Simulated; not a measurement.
# Lu4Si4Al2, a composed functional: a self-consistent calculation at fixed positions

Program: an electronic-structure code (development build), plane waves with its own PAW datasets. The cell is a slab in vacuum. It was generated, and needn't be a real material.

## Input

Lengths are in Å, energies in eV and positions fractional. Keys for the starting density, mixing and convergence are left out.

```yaml
crystal:
  lattice:
    - [5.419612, 0.0, 0.0]
    - [0.914042, -5.237612, 0.0]
    - [0.0, 0.0, 15.307133]
  atoms:
    - { symbol: Lu, position: [0.519298, 0.890319, 0.121549] }
    - { symbol: Lu, position: [0.18901, 0.247584, 0.327163] }
    - { symbol: Lu, position: [0.094171, 0.498173, 0.117089] }
    - { symbol: Lu, position: [0.796601, 0.81282, 0.349024] }
    - { symbol: Si, position: [0.984487, 0.976511, 0.184379] }
    - { symbol: Si, position: [0.694816, 0.341752, 0.404414] }
    - { symbol: Si, position: [0.642988, 0.384657, 0.053887] }
    - { symbol: Si, position: [0.329528, 0.703969, 0.289681] }
    - { symbol: Al, position: [0.005178, 0.053302, 0.033775] }
    - { symbol: Al, position: [0.638802, 0.317418, 0.21921] }
kpoints:
  mp_grid: { grid: [4, 4, 1], shift: [0.5, 0.5, 0.0] }
magnetization:
  spin_polarized: false
scf:
  occupations: { method: methfessel_paxton, width: 0.0809 }
  lower_state_search: "off"
hamiltonian:
  pseudopotentials: { kind: paw }
  xc: { exchange: r2scan, correlation: pbe }
basis:
  ecutwfc: 500
```

## Result

- Free energy: -62604.4723 eV per cell, -6260.4472 eV per atom (its zero depends on the PAW datasets)
- Energy extrapolated to zero smearing: -62604.4718 eV per cell
- Valence electrons: 122
- k-points at the start of the run: 8
- Spin: not polarised

Electrons near each atom are the smooth valence density's integral over a sphere (radii in Å: Lu 1.40, Si 1.40, Al 1.40). The spheres may overlap, only waves up to 11 Å⁻¹ are summed, and the values aren't ionic charges.

| Atom | Electrons |
|---|---|
| Lu 1 | 22.89 |
| Lu 2 | 22.86 |
| Lu 3 | 22.91 |
| Lu 4 | 22.83 |
| Si 5 | 3.68 |
| Si 6 | 3.17 |
| Si 7 | 3.33 |
| Si 8 | 3.41 |
| Al 9 | 2.19 |
| Al 10 | 2.22 |

Long-wave Fourier components of the smooth valence density, as its integral over the cell times exp(-iG·r), in electrons:

| h k l | d, Å | Re | Im |
|---|---|---|---|
| 0 0 1 | 15.307 | 14.5 | -89.0 |
| 0 0 2 | 7.654 | -18.8 | -6.92 |
| 1 0 0 | 5.339 | 10.1 | -4.88 |
| 0 1 0 | 5.238 | 2.98 | 8.46 |
| 0 0 3 | 5.102 | 16.6 | -38.6 |
| 1 0 1 | 5.041 | -13.1 | -17.6 |
| 1 0 -1 | 5.041 | -1.70 | -0.21 |
| 0 1 1 | 4.955 | -1.19 | 3.17 |
| 0 1 -1 | 4.955 | -12.4 | 10.9 |
| 1 0 2 | 4.379 | -16.5 | 19.0 |
| 1 0 -2 | 4.379 | 5.81 | -6.81 |
| 0 1 2 | 4.322 | 5.94 | 12.6 |
| 0 1 -2 | 4.322 | -16.1 | -6.93 |
| 1 1 0 | 4.109 | -56.8 | 4.22 |

This state isn't known to be the ground state.
